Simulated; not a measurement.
# Hg4Yb5Tl3, r2SCAN: a self-consistent calculation at fixed positions

Program: an electronic-structure code (development build), plane waves with its own PAW datasets. The cell is a stack of two films. It was generated, and needn't be a real material.

## Input

Lengths are in Å, energies in eV and positions fractional. Keys for the starting density, mixing and convergence are left out.

```yaml
crystal:
  lattice:
    - [4.943431, -0.004071, 0.008768]
    - [-0.0029, 3.521753, 0.006504]
    - [0.029888, 0.031117, 16.853145]
  atoms:
    - { symbol: Hg, position: [0.552848, 0.247655, 0.034793] }
    - { symbol: Hg, position: [0.075828, 0.191201, 0.245591] }
    - { symbol: Hg, position: [0.062092, 0.102173, 0.110677] }
    - { symbol: Hg, position: [0.523761, 0.152596, 0.298861] }
    - { symbol: Yb, position: [0.53381, 0.62728, 0.187265] }
    - { symbol: Yb, position: [0.080543, 0.747021, 0.376842] }
    - { symbol: Yb, position: [0.85509, 0.166709, 0.539778] }
    - { symbol: Yb, position: [0.363606, 0.209431, 0.726408] }
    - { symbol: Yb, position: [0.884346, 0.259865, 0.883878] }
    - { symbol: Tl, position: [0.319969, 0.733829, 0.528774] }
    - { symbol: Tl, position: [0.826527, 0.640499, 0.737242] }
    - { symbol: Tl, position: [0.356848, 0.743912, 0.886034] }
kpoints:
  mp_grid: { grid: [4, 5, 1], shift: [0.0, 0.5, 0.5] }
magnetization:
  spin_polarized: false
scf:
  occupations: { method: cold, width: 0.0301 }
  lower_state_search: standard
hamiltonian:
  pseudopotentials: { kind: paw }
  xc: r2scan
basis:
  ecutwfc: 500
```

## Result

- Free energy: -158714.3343 eV per cell, -13226.1945 eV per atom (its zero depends on the PAW datasets)
- Energy extrapolated to zero smearing: -158714.3345 eV per cell
- Valence electrons: 239
- k-points at the start of the run: 11
- Spin: not polarised

Electrons near each atom are the smooth valence density's integral over a sphere (radii in Å: Hg 1.40, Yb 1.40, Tl 1.40). The spheres may overlap, only waves up to 11 Å⁻¹ are summed, and the values aren't ionic charges.

| Atom | Electrons |
|---|---|
| Hg 1 | 18.69 |
| Hg 2 | 19.29 |
| Hg 3 | 18.92 |
| Hg 4 | 19.08 |
| Yb 5 | 22.35 |
| Yb 6 | 22.20 |
| Yb 7 | 22.10 |
| Yb 8 | 22.13 |
| Yb 9 | 22.17 |
| Tl 10 | 11.53 |
| Tl 11 | 11.56 |
| Tl 12 | 11.51 |

Long-wave Fourier components of the smooth valence density, as its integral over the cell times exp(-iG·r), in electrons:

| h k l | d, Å | Re | Im |
|---|---|---|---|
| 0 0 1 | 16.853 | 8.37 | -25.3 |
| 0 0 2 | 8.427 | -27.3 | 0.66 |
| 0 0 3 | 5.618 | -18.7 | 11.2 |
| 1 0 0 | 4.943 | 4.30 | -5.52 |
| 1 0 1 | 4.748 | -28.8 | 7.46 |
| 1 0 -1 | 4.739 | -7.20 | 6.92 |
| 1 0 2 | 4.271 | 19.9 | 37.6 |
| 1 0 -2 | 4.257 | 14.4 | -2.69 |
| 0 0 4 | 4.213 | 11.3 | -12.1 |
| 1 0 3 | 3.718 | -37.0 | -10.5 |
| 1 0 -3 | 3.705 | 3.09 | -14.4 |
| 0 1 0 | 3.522 | 17.8 | -44.5 |
| 0 1 1 | 3.450 | 4.68 | -30.5 |
| 0 1 -1 | 3.445 | -19.0 | -15.2 |

This state isn't known to be the ground state.
